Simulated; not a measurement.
# Rb2Sr2S2, r2SCAN: a self-consistent calculation at fixed positions

Program: an electronic-structure code (development build), plane waves with its own PAW datasets. The cell is a known structure type with other elements put in, at an estimated volume. It was generated, and needn't be a real material.

## Input

Lengths are in Å, energies in eV and positions fractional. Keys for the starting density, mixing and convergence are left out.

```yaml
crystal:
  lattice:
    - [4.936883, 0.0, 0.0]
    - [0.0, 4.936883, 0.0]
    - [0.0, 0.0, 7.946742]
  atoms:
    - { symbol: Rb, position: [0.0, 0.5, 0.6493] }
    - { symbol: Rb, position: [0.5, 0.0, 0.3507] }
    - { symbol: Sr, position: [0.0, 0.0, 0.0] }
    - { symbol: Sr, position: [0.5, 0.5, 0.0] }
    - { symbol: S, position: [0.0, 0.5, 0.2056] }
    - { symbol: S, position: [0.5, 0.0, 0.7944] }
kpoints:
  mp_grid: { grid: [4, 4, 3], shift: [0.5, 0.5, 0.0] }
magnetization:
  spin_polarized: false
scf:
  occupations: { method: gaussian, width: 0.2351 }
  lower_state_search: "off"
hamiltonian:
  pseudopotentials: { kind: paw }
  xc: r2scan
basis:
  ecutwfc: 500
```

## Result

- Free energy: -15483.7400 eV per cell, -2580.6233 eV per atom (its zero depends on the PAW datasets)
- Energy extrapolated to zero smearing: -15483.6625 eV per cell
- Valence electrons: 50
- k-points at the start of the run: 6
- Spin: not polarised

Electrons near each atom are the smooth valence density's integral over a sphere (radii in Å: Rb 1.40, Sr 1.40, S 1.32). The spheres may overlap, only waves up to 11 Å⁻¹ are summed, and the values aren't ionic charges.

| Atom | Electrons |
|---|---|
| Rb 1 | 7.48 |
| Rb 2 | 7.48 |
| Sr 3 | 8.15 |
| Sr 4 | 8.15 |
| S 5 | 5.33 |
| S 6 | 5.33 |

Long-wave Fourier components of the smooth valence density, as its integral over the cell times exp(-iG·r), in electrons:

| h k l | d, Å | Re | Im |
|---|---|---|---|
| 0 0 1 | 7.947 | 11.2 | 0.00 |
| 0 1 1 | 4.194 | 0.00 | -1.36 |
| 0 1 -1 | 4.194 | 0.00 | 1.36 |
| 1 0 1 | 4.194 | 0.00 | 1.36 |
| 1 0 -1 | 4.194 | 0.00 | -1.36 |
| 0 0 2 | 3.973 | 2.26 | 0.00 |
| 1 1 0 | 3.491 | -5.97 | 0.00 |
| 1 -1 0 | 3.491 | -5.97 | 0.00 |
| 1 1 1 | 3.196 | 13.6 | 0.00 |
| 1 1 -1 | 3.196 | 13.6 | 0.00 |
| 1 -1 1 | 3.196 | 13.6 | 0.00 |
| 1 -1 -1 | 3.196 | 13.6 | 0.00 |
| 0 1 2 | 3.095 | 0.00 | 11.2 |
| 0 1 -2 | 3.095 | 0.00 | -11.2 |

This state isn't known to be the ground state.
